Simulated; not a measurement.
# Pb3O8V2, PBE: a self-consistent calculation at fixed positions

Program: an electronic-structure code (development build), plane waves with its own PAW datasets. The cell is strained, with displaced atoms. It was generated, and needn't be a real material.

## Input

Lengths are in Å, energies in eV and positions fractional. Keys for the starting density, mixing and convergence are left out.

```yaml
crystal:
  lattice:
    - [7.62253884, 0.15186532, 0.00790256]
    - [5.4014822, 5.68955615, -0.00532099]
    - [5.34216024, 2.3838308, 5.13313942]
  atoms:
    - { symbol: Pb, position: [0.997916, 0.00168924, 0.99559018] }
    - { symbol: O, position: [0.33894862, 0.3305527, 0.33356903] }
    - { symbol: O, position: [0.66987486, 0.64864231, 0.67070878] }
    - { symbol: O, position: [0.28122901, 0.27812282, 0.75022987] }
    - { symbol: O, position: [0.76268487, 0.27480369, 0.29140443] }
    - { symbol: O, position: [0.29176283, 0.7513527, 0.26753167] }
    - { symbol: O, position: [0.7184548, 0.71414464, 0.25266888] }
    - { symbol: O, position: [0.72540398, 0.24850896, 0.7073417] }
    - { symbol: O, position: [0.24320118, 0.71441028, 0.72430349] }
    - { symbol: Pb, position: [0.21316928, 0.19760424, 0.20599732] }
    - { symbol: Pb, position: [0.79233773, 0.78402974, 0.79756533] }
    - { symbol: V, position: [0.41058347, 0.40584241, 0.42074491], spin: 2.0 }
    - { symbol: V, position: [0.58719038, 0.59232041, 0.58565547], spin: 2.0 }
kpoints:
  mp_grid: { grid: [4, 4, 4], shift: [0.5, 0.5, 0.5] }
magnetization:
  spin_polarized: true
scf:
  occupations: { method: fermi_dirac }
hamiltonian:
  pseudopotentials: { kind: paw }
  xc: pbe
basis:
  ecutwfc: 420
```

## Result

- Free energy: -46086.5689 eV per cell, -3545.1207 eV per atom (its zero depends on the PAW datasets)
- Energy extrapolated to zero smearing: -46086.5689 eV per cell
- Valence electrons: 116
- k-points at the start of the run: 32
- Spin: collinear, with every site's spin moment under 0.01 μB

Electrons near each atom are the smooth valence density's integral over a sphere (radii in Å: Pb 1.40, O 0.95, V 1.40). The spheres may overlap, only waves up to 11 Å⁻¹ are summed, and the values aren't ionic charges.

| Atom | Electrons |
|---|---|
| Pb 1 | 11.61 |
| O 2 | 5.73 |
| O 3 | 5.84 |
| O 4 | 5.67 |
| O 5 | 5.63 |
| O 6 | 5.61 |
| O 7 | 5.66 |
| O 8 | 5.62 |
| O 9 | 5.66 |
| Pb 10 | 11.64 |
| Pb 11 | 11.64 |
| V 12 | 14.92 |
| V 13 | 15.35 |

Long-wave Fourier components of the smooth valence density, as its integral over the cell times exp(-iG·r), in electrons:

| h k l | d, Å | Re | Im |
|---|---|---|---|
| 1 1 1 | 6.918 | -5.94 | 0.14 |
| 0 0 1 | 5.132 | -11.7 | 0.59 |
| 0 1 0 | 5.105 | -11.5 | -0.42 |
| 1 0 0 | 4.969 | -11.5 | 0.20 |
| 1 1 0 | 4.704 | 7.38 | -1.43 |
| 0 1 1 | 4.688 | 8.43 | 0.15 |
| 1 0 1 | 4.610 | 8.08 | -0.04 |
| 1 2 1 | 3.740 | -7.39 | 0.28 |
| 1 1 2 | 3.713 | -5.82 | 0.73 |
| 2 1 1 | 3.597 | -7.02 | 0.12 |
| 2 2 2 | 3.459 | -18.4 | 1.09 |
| 1 2 2 | 3.292 | 32.4 | -0.14 |
| 2 2 1 | 3.258 | 30.8 | 1.73 |
| 2 1 2 | 3.202 | 29.8 | 1.26 |

This state isn't known to be the ground state.
